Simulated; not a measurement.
# O10RbNb3Sr2, r2SCAN +U: a self-consistent calculation at fixed positions

Program: an electronic-structure code (development build), plane waves with its own PAW datasets. The cell is strained, with displaced atoms. It was generated, and needn't be a real material.

## Input

Lengths are in Å, energies in eV and positions fractional. Keys for the starting density, mixing and convergence are left out.

```yaml
crystal:
  lattice:
    - [3.88533448, -0.02610555, -0.04359711]
    - [-0.02610555, 3.93976459, 0.00198542]
    - [-0.17095611, 0.00778539, 15.18206334]
  atoms:
    - { symbol: O, position: [0.01124375, 0.50382562, 0.2643963] }
    - { symbol: O, position: [0.49874562, 0.00829262, 0.26554813] }
    - { symbol: O, position: [0.993646, 0.49989904, 0.73488184] }
    - { symbol: O, position: [0.49001275, 0.99204815, 0.73441592] }
    - { symbol: O, position: [0.99897087, 0.98664493, 0.39923326] }
    - { symbol: O, position: [0.00617951, 0.99387988, 0.60154326] }
    - { symbol: Rb, position: [0.48628392, 0.49821901, 0.50239041] }
    - { symbol: O, position: [0.00115998, 0.4960287, 0.99578615] }
    - { symbol: O, position: [0.50616562, 0.99944155, 0.99667245] }
    - { symbol: Nb, position: [0.00059526, 0.0009564, 0.00181524] }
    - { symbol: Nb, position: [0.00533918, 0.99016296, 0.28851712] }
    - { symbol: Nb, position: [0.00192601, 0.00752622, 0.7146939] }
    - { symbol: Sr, position: [0.4882522, 0.49885729, 0.14403213] }
    - { symbol: Sr, position: [0.50255098, 0.50083532, 0.85338736] }
    - { symbol: O, position: [0.00816673, 0.97862287, 0.12935567] }
    - { symbol: O, position: [0.9846452, 0.99915987, 0.87376763] }
kpoints:
  mp_grid: { grid: [5, 5, 2], shift: [0.0, 0.5, 0.0] }
magnetization:
  spin_polarized: false
scf:
  occupations: { method: cold, width: 0.2564 }
  lower_state_search: "off"
hamiltonian:
  pseudopotentials: { kind: paw }
  xc: r2scan
  hubbard:
    projectors: all-electron-ortho-atomic
    sites: [{ species: Nb, l: d, u_eff: 2.27 }]
basis:
  ecutwfc: 500
```

## Result

- Free energy: -29780.0832 eV per cell, -1861.2552 eV per atom (its zero depends on the PAW datasets)
- Energy extrapolated to zero smearing: -29780.0832 eV per cell
- Valence electrons: 128
- k-points at the start of the run: 26
- Spin: not polarised

Electrons near each atom are the smooth valence density's integral over a sphere (radii in Å: O 0.95, Rb 1.40, Nb 1.40, Sr 1.40). The spheres may overlap, only waves up to 11 Å⁻¹ are summed, and the values aren't ionic charges.

| Atom | Electrons |
|---|---|
| O 1 | 5.82 |
| O 2 | 5.84 |
| O 3 | 5.83 |
| O 4 | 5.86 |
| O 5 | 5.86 |
| O 6 | 5.81 |
| Rb 7 | 7.44 |
| O 8 | 5.85 |
| O 9 | 5.88 |
| Nb 10 | 12.28 |
| Nb 11 | 12.51 |
| Nb 12 | 12.42 |
| Sr 13 | 8.03 |
| Sr 14 | 8.03 |
| O 15 | 5.77 |
| O 16 | 5.78 |

Eigenvalues of the Hubbard occupation matrices (for one spin):

- Nb 10 4d: 0.25 0.29 0.29 0.34 0.36
- Nb 11 4d: 0.23 0.30 0.30 0.32 0.37
- Nb 12 4d: 0.23 0.30 0.30 0.33 0.37

Long-wave Fourier components of the smooth valence density, as its integral over the cell times exp(-iG·r), in electrons:

| h k l | d, Å | Re | Im |
|---|---|---|---|
| 0 0 1 | 15.179 | 18.1 | 0.37 |
| 0 0 2 | 7.590 | -13.8 | 0.35 |
| 0 0 3 | 5.060 | 15.1 | 0.35 |
| 0 1 0 | 3.939 | 28.2 | 1.37 |
| 1 0 0 | 3.884 | 28.2 | -1.53 |
| 0 1 1 | 3.814 | 2.42 | -0.39 |
| 0 1 -1 | 3.812 | 0.32 | 0.05 |
| 0 0 4 | 3.795 | 23.4 | 0.11 |
| 1 0 -1 | 3.784 | 2.73 | 1.03 |
| 1 0 1 | 3.743 | 0.18 | 0.60 |
| 0 1 2 | 3.498 | -5.43 | 0.04 |
| 0 1 -2 | 3.495 | -5.57 | -0.56 |
| 1 0 -2 | 3.490 | -4.21 | 0.29 |
| 1 0 2 | 3.427 | -6.76 | 0.81 |

This state isn't known to be the ground state.
